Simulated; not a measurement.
# SnRb2Br6, a composed functional: a self-consistent calculation at fixed positions

Program: an electronic-structure code (development build), plane waves with its own PAW datasets. The cell is a known structure type with other elements put in, then strained and with its atoms displaced. It was generated, and needn't be a real material.

## Input

Lengths are in Å, energies in eV and positions fractional. Keys for the starting density, mixing and convergence are left out.

```yaml
crystal:
  lattice:
    - [0.196371, 5.692079, 5.456096]
    - [5.475989, 0.266781, 5.385686]
    - [5.453418, 5.599098, 0.289352]
  atoms:
    - { symbol: Sn, position: [0.000729, 0.022148, 0.024807] }
    - { symbol: Rb, position: [0.25058, 0.23071, 0.274101] }
    - { symbol: Rb, position: [0.760573, 0.730554, 0.770681] }
    - { symbol: Br, position: [0.732763, 0.256941, 0.277771] }
    - { symbol: Br, position: [0.233724, 0.767451, 0.218745] }
    - { symbol: Br, position: [0.209559, 0.743559, 0.76779] }
    - { symbol: Br, position: [0.742652, 0.238012, 0.756671] }
    - { symbol: Br, position: [0.224683, 0.255991, 0.770086] }
    - { symbol: Br, position: [0.737967, 0.748543, 0.269491] }
kpoints:
  mp_grid: { grid: [3, 3, 3], shift: [0.5, 0.0, 0.0] }
magnetization:
  spin_polarized: false
scf:
  occupations: { method: fermi_dirac, width: 0.0507 }
  lower_state_search: "off"
hamiltonian:
  pseudopotentials: { kind: paw }
  xc: { exchange: { b88: 0.53, rpbe: 0.47 }, correlation: pbe }
basis:
  ecutwfc: 420
```

## Result

- Free energy: -29357.1577 eV per cell, -3261.9064 eV per atom (its zero depends on the PAW datasets)
- Energy extrapolated to zero smearing: -29357.1576 eV per cell
- Valence electrons: 74
- k-points at the start of the run: 14
- Spin: not polarised

Electrons near each atom are the smooth valence density's integral over a sphere (radii in Å: Sn 1.40, Rb 1.40, Br 1.40). The spheres may overlap, only waves up to 11 Å⁻¹ are summed, and the values aren't ionic charges.

| Atom | Electrons |
|---|---|
| Sn 1 | 12.24 |
| Rb 2 | 7.44 |
| Rb 3 | 7.44 |
| Br 4 | 6.08 |
| Br 5 | 6.20 |
| Br 6 | 6.05 |
| Br 7 | 6.03 |
| Br 8 | 6.16 |
| Br 9 | 6.03 |

Long-wave Fourier components of the smooth valence density, as its integral over the cell times exp(-iG·r), in electrons:

| h k l | d, Å | Re | Im |
|---|---|---|---|
| 1 1 1 | 6.504 | 10.3 | -3.13 |
| 1 0 0 | 6.195 | 13.9 | 0.30 |
| 0 1 0 | 6.095 | 12.0 | -1.54 |
| 0 0 1 | 6.051 | 12.5 | -1.53 |
| 1 0 1 | 5.501 | 8.93 | -0.72 |
| 0 1 1 | 5.361 | 8.00 | -2.35 |
| 1 1 0 | 5.264 | 8.24 | -1.36 |
| 2 1 1 | 3.935 | 11.5 | -4.71 |
| 1 1 2 | 3.898 | 11.2 | -8.48 |
| 1 2 1 | 3.833 | 11.1 | -2.44 |
| 1 -1 0 | 3.783 | 11.8 | -1.55 |
| 0 1 -1 | 3.684 | 11.6 | 3.81 |
| 1 0 -1 | 3.684 | 12.2 | -1.91 |
| 2 1 2 | 3.401 | 5.62 | -4.61 |

This state isn't known to be the ground state.
